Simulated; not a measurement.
# C2Li6, PBE: a self-consistent calculation at fixed positions

Program: an electronic-structure code (development build), plane waves with its own PAW datasets. The cell is a known structure type with other elements put in, at an estimated volume. It was generated, and needn't be a real material.

## Input

Lengths are in Å, energies in eV and positions fractional. Keys for the starting density, mixing and convergence are left out.

```yaml
crystal:
  lattice:
    - [4.131046, 0.0, 0.0]
    - [-2.065523, 3.577594, 0.0]
    - [0.0, 0.0, 7.325568]
  atoms:
    - { symbol: C, position: [0.3333, 0.6667, 0.25] }
    - { symbol: C, position: [0.6666, 0.3333, 0.75] }
    - { symbol: Li, position: [0.0, 0.0, 0.25] }
    - { symbol: Li, position: [0.0, 0.0, 0.75] }
    - { symbol: Li, position: [0.3333, 0.6667, 0.583] }
    - { symbol: Li, position: [0.6666, 0.3333, 0.083] }
    - { symbol: Li, position: [0.3333, 0.6667, 0.917] }
    - { symbol: Li, position: [0.6667, 0.3334, 0.417] }
kpoints:
  mp_grid: { grid: [5, 5, 3], shift: [0.0, 0.0, 0.5] }
magnetization:
  spin_polarized: false
scf:
  occupations: { method: fermi_dirac, width: 0.0534 }
  lower_state_search: "off"
hamiltonian:
  pseudopotentials: { kind: paw }
  xc: pbe
basis:
  ecutwfc: 420
```

## Result

- Free energy: -1725.7710 eV per cell, -215.7214 eV per atom (its zero depends on the PAW datasets)
- Energy extrapolated to zero smearing: -1725.7448 eV per cell
- Valence electrons: 26
- k-points at the start of the run: 38
- Spin: not polarised

Electrons near each atom are the smooth valence density's integral over a sphere (radii in Å: C 1.06, Li 1.40). The spheres may overlap, only waves up to 11 Å⁻¹ are summed, and the values aren't ionic charges.

| Atom | Electrons |
|---|---|
| C 1 | 3.26 |
| C 2 | 3.26 |
| Li 3 | 2.77 |
| Li 4 | 2.77 |
| Li 5 | 2.68 |
| Li 6 | 2.68 |
| Li 7 | 2.68 |
| Li 8 | 2.68 |

Long-wave Fourier components of the smooth valence density, as its integral over the cell times exp(-iG·r), in electrons:

| h k l | d, Å | Re | Im |
|---|---|---|---|
| 0 0 2 | 3.663 | -5.81 | 0.00 |
| 0 1 0 | 3.578 | -2.88 | 0.00 |
| 1 0 0 | 3.578 | -2.88 | 0.00 |
| 1 -1 0 | 3.578 | -2.88 | 0.00 |
| 0 1 1 | 3.215 | 1.10 | 0.00 |
| 0 1 -1 | 3.215 | -1.10 | 0.00 |
| 1 0 1 | 3.215 | -1.10 | 0.00 |
| 1 0 -1 | 3.215 | 1.10 | 0.00 |
| 1 -1 1 | 3.215 | 1.10 | 0.00 |
| 1 -1 -1 | 3.215 | -1.10 | 0.00 |
| 0 1 2 | 2.559 | -3.34 | 0.00 |
| 0 1 -2 | 2.559 | -3.34 | 0.00 |
| 1 0 2 | 2.559 | -3.34 | 0.00 |
| 1 0 -2 | 2.559 | -3.34 | 0.00 |

This state isn't known to be the ground state.
